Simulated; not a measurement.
# V2O8Bi2, PBE: a self-consistent calculation at fixed positions

Program: an electronic-structure code (development build), plane waves with its own PAW datasets. The cell is a slab in vacuum. It was generated, and needn't be a real material.

## Input

Lengths are in Å, energies in eV and positions fractional. Keys for the starting density, mixing and convergence are left out.

```yaml
crystal:
  lattice:
    - [6.244065, 0.0, 0.0]
    - [-1.694651, -6.000597, 0.0]
    - [0.0, 0.0, 14.824253]
  atoms:
    - { symbol: V, position: [0.379697, 0.619594, 0.292289] }
    - { symbol: V, position: [0.552888, 0.447827, 0.041294] }
    - { symbol: O, position: [0.486633, 0.876206, 0.233596] }
    - { symbol: O, position: [0.021176, 0.980701, 0.252361] }
    - { symbol: O, position: [0.117993, 0.506734, 0.235048] }
    - { symbol: O, position: [0.370203, 0.621423, 0.047017] }
    - { symbol: O, position: [0.443142, 0.183269, 0.095931] }
    - { symbol: O, position: [0.555383, 0.43273, 0.283735] }
    - { symbol: O, position: [0.817946, 0.553365, 0.100039] }
    - { symbol: O, position: [0.912986, 0.074934, 0.076226] }
    - { symbol: Bi, position: [0.161641, 0.831387, 0.125814] }
    - { symbol: Bi, position: [0.766688, 0.230402, 0.207712] }
kpoints:
  mp_grid: { grid: [3, 3, 1], shift: [0.0, 0.5, 0.0] }
magnetization:
  spin_polarized: false
scf:
  occupations: { method: fermi_dirac }
  lower_state_search: "off"
hamiltonian:
  pseudopotentials: { kind: paw }
  xc: pbe
basis:
  ecutwfc: 420
```

## Result

- Free energy: -35150.5546 eV per cell, -2929.2129 eV per atom (its zero depends on the PAW datasets)
- Energy extrapolated to zero smearing: -35150.3670 eV per cell
- Valence electrons: 104
- k-points at the start of the run: 5
- Spin: not polarised

Electrons near each atom are the smooth valence density's integral over a sphere (radii in Å: V 1.40, O 0.95, Bi 1.40). The spheres may overlap, only waves up to 11 Å⁻¹ are summed, and the values aren't ionic charges.

| Atom | Electrons |
|---|---|
| V 1 | 13.10 |
| V 2 | 13.10 |
| O 3 | 5.60 |
| O 4 | 5.37 |
| O 5 | 5.59 |
| O 6 | 5.58 |
| O 7 | 5.59 |
| O 8 | 5.57 |
| O 9 | 5.59 |
| O 10 | 5.35 |
| Bi 11 | 12.48 |
| Bi 12 | 12.46 |

Long-wave Fourier components of the smooth valence density, as its integral over the cell times exp(-iG·r), in electrons:

| h k l | d, Å | Re | Im |
|---|---|---|---|
| 0 0 1 | 14.824 | 43.5 | -74.8 |
| 0 0 2 | 7.412 | -21.9 | -38.3 |
| 1 0 0 | 6.009 | -13.8 | -3.32 |
| 0 1 0 | 6.001 | -14.1 | 3.09 |
| 1 0 1 | 5.569 | -7.22 | 7.88 |
| 1 0 -1 | 5.569 | -1.02 | -4.41 |
| 0 1 1 | 5.562 | -1.38 | 5.01 |
| 0 1 -1 | 5.562 | -7.24 | -7.94 |
| 1 -1 0 | 4.976 | -4.27 | -2.10 |
| 0 0 3 | 4.941 | 0.47 | 0.16 |
| 1 -1 1 | 4.717 | 4.23 | -3.06 |
| 1 -1 -1 | 4.717 | -1.82 | -21.8 |
| 1 0 2 | 4.668 | -0.88 | -3.74 |
| 1 0 -2 | 4.668 | -6.82 | 7.87 |

This state isn't known to be the ground state.
